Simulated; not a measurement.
# Se4HgAl2, r2SCAN: a self-consistent calculation at fixed positions

Program: an electronic-structure code (development build), plane waves with its own PAW datasets. The cell is a known structure type with other elements put in, at an estimated volume. It was generated, and needn't be a real material.

## Input

Lengths are in Å, energies in eV and positions fractional. Keys for the starting density, mixing and convergence are left out.

```yaml
crystal:
  lattice:
    - [0.0, 5.775529, 0.0]
    - [5.775529, 0.0, 0.0]
    - [2.887764, 2.887764, -5.35617]
  atoms:
    - { symbol: Se, position: [0.37, 0.38, 0.74] }
    - { symbol: Se, position: [0.62, 0.11, 0.26] }
    - { symbol: Se, position: [0.89, 0.88, 0.74] }
    - { symbol: Se, position: [0.12, 0.63, 0.26] }
    - { symbol: Hg, position: [0.5, 0.5, 0.0] }
    - { symbol: Al, position: [0.75, 0.25, 0.5] }
    - { symbol: Al, position: [0.0, 0.0, 0.0] }
kpoints:
  mp_grid: { grid: [4, 4, 4], shift: [0.0, 0.0, 0.0] }
magnetization:
  spin_polarized: false
scf:
  occupations: { method: fermi_dirac }
  lower_state_search: "off"
hamiltonian:
  pseudopotentials: { kind: paw }
  xc: r2scan
total_charge: 1
basis:
  ecutwfc: 500
```

## Result

- Free energy: -36832.5203 eV per cell, -5261.7886 eV per atom (its zero depends on the PAW datasets)
- Energy extrapolated to zero smearing: -36832.4429 eV per cell
- Valence electrons: 89
- k-points at the start of the run: 14
- Spin: not polarised

Electrons near each atom are the smooth valence density's integral over a sphere (radii in Å: Se 1.40, Hg 1.40, Al 1.40). The spheres may overlap, only waves up to 11 Å⁻¹ are summed, and the values aren't ionic charges.

| Atom | Electrons |
|---|---|
| Se 1 | 15.05 |
| Se 2 | 15.05 |
| Se 3 | 15.05 |
| Se 4 | 15.05 |
| Hg 5 | 18.73 |
| Al 6 | 2.04 |
| Al 7 | 2.05 |

Long-wave Fourier components of the smooth valence density, as its integral over the cell times exp(-iG·r), in electrons:

| h k l | d, Å | Re | Im |
|---|---|---|---|
| 0 0 1 | 5.356 | 13.4 | 0.00 |
| 0 1 0 | 5.084 | -13.9 | -0.23 |
| 0 1 1 | 5.084 | -13.9 | 0.23 |
| 1 0 0 | 5.084 | -13.9 | 0.23 |
| 1 0 1 | 5.084 | -13.9 | -0.23 |
| 1 -1 0 | 4.084 | 15.1 | 0.00 |
| 1 1 1 | 4.084 | 15.1 | 0.00 |
| 1 -1 1 | 3.248 | 14.4 | 45.6 |
| 1 -1 -1 | 3.248 | 14.4 | -45.6 |
| 1 1 0 | 3.248 | 14.4 | 45.6 |
| 1 1 2 | 3.248 | 14.4 | -45.6 |
| 0 1 2 | 3.037 | -13.2 | -1.22 |
| 0 1 -1 | 3.037 | -13.2 | 1.22 |
| 1 0 2 | 3.037 | -13.2 | 1.22 |

This state isn't known to be the ground state.
